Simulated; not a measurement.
# W2Fe2O8, PBE +U: a self-consistent calculation at fixed positions

Program: an electronic-structure code (development build), plane waves with its own PAW datasets. The cell is a known structure type with other elements put in, at an estimated volume. It was generated, and needn't be a real material.

## Input

Lengths are in Å, energies in eV and positions fractional. Keys for the starting density, mixing and convergence are left out.

```yaml
crystal:
  lattice:
    - [4.61819841, 0.0, 0.0]
    - [0.70606833, 5.69298522, 0.0]
    - [-0.20001332, -0.1135125, 4.79072002]
  atoms:
    - { symbol: W, position: [0.02109, 0.17346, 0.25401] }
    - { symbol: W, position: [0.97891, 0.82654, 0.74599] }
    - { symbol: Fe, position: [0.4956, 0.6596, 0.2456] }
    - { symbol: Fe, position: [0.5044, 0.3404, 0.7544] }
    - { symbol: O, position: [0.251, 0.3543, 0.426] }
    - { symbol: O, position: [0.749, 0.6457, 0.574] }
    - { symbol: O, position: [0.217, 0.8825, 0.43] }
    - { symbol: O, position: [0.783, 0.1175, 0.57] }
    - { symbol: O, position: [0.734, 0.3803, 0.096] }
    - { symbol: O, position: [0.266, 0.6197, 0.904] }
    - { symbol: O, position: [0.783, 0.9075, 0.053] }
    - { symbol: O, position: [0.217, 0.0925, 0.947] }
kpoints:
  mp_grid: { grid: [4, 3, 4], shift: [0.5, 0.0, 0.0] }
magnetization:
  spin_polarized: true
scf:
  occupations: { method: fermi_dirac }
hamiltonian:
  pseudopotentials: { kind: paw }
  xc: pbe
  hubbard:
    projectors: atomic
    sites:
      - { species: Fe, l: d, u_eff: 6.74 }
      - { species: W, l: d, u_eff: 2.25 }
basis:
  ecutwfc: 420
```

## Result

- Free energy: -34260.8500 eV per cell, -2855.0708 eV per atom (its zero depends on the PAW datasets)
- Energy extrapolated to zero smearing: -34260.8500 eV per cell
- Valence electrons: 108
- k-points at the start of the run: 24 (the crystal's symmetry wasn't imposed)
- Spin: collinear
- Total spin moment of the cell: about 0.0 μB

Electrons near each atom are the smooth valence density's integral over a sphere (radii in Å: W 1.40, Fe 1.40, O 0.95). The spheres may overlap, only waves up to 11 Å⁻¹ are summed, and the values aren't ionic charges. The spin moments are the program's own, from other spheres that don't overlap.

| Atom | Electrons | Spin moment, μB |
|---|---|---|
| W 1 | 14.08 | 0.01 |
| W 2 | 14.08 | -0.01 |
| Fe 3 | 15.96 | -3.28 |
| Fe 4 | 15.96 | 3.28 |
| O 5 | 5.88 | 0.00 |
| O 6 | 5.88 | 0.00 |
| O 7 | 5.88 | -0.01 |
| O 8 | 5.88 | 0.01 |
| O 9 | 5.89 | 0.00 |
| O 10 | 5.89 | 0.00 |
| O 11 | 5.85 | 0.00 |
| O 12 | 5.85 | 0.00 |

Long-wave Fourier components of the smooth valence density, as the integral over the cell of the density times exp(-iG·r), in electrons:

| h k l | d, Å | Re | Im |
|---|---|---|---|
| 0 1 0 | 5.691 | -2.27 | 0.00 |
| 0 0 1 | 4.791 | -0.08 | 0.00 |
| 1 0 0 | 4.580 | -3.66 | 0.00 |
| 1 1 0 | 3.802 | 24.3 | 0.00 |
| 0 1 -1 | 3.709 | -2.77 | 0.00 |
| 0 1 1 | 3.623 | 2.92 | 0.00 |
| 1 0 -1 | 3.376 | 0.91 | 0.00 |
| 1 -1 0 | 3.373 | 25.2 | 0.00 |
| 1 0 1 | 3.249 | -4.20 | 0.00 |
| 1 1 -1 | 3.050 | 35.3 | 0.00 |
| 1 1 1 | 2.911 | -29.3 | 0.00 |
| 0 2 0 | 2.846 | -14.4 | 0.00 |
| 1 -1 -1 | 2.776 | -27.1 | 0.00 |
| 1 -1 1 | 2.739 | 25.6 | 0.00 |

This state isn't known to be the ground state.
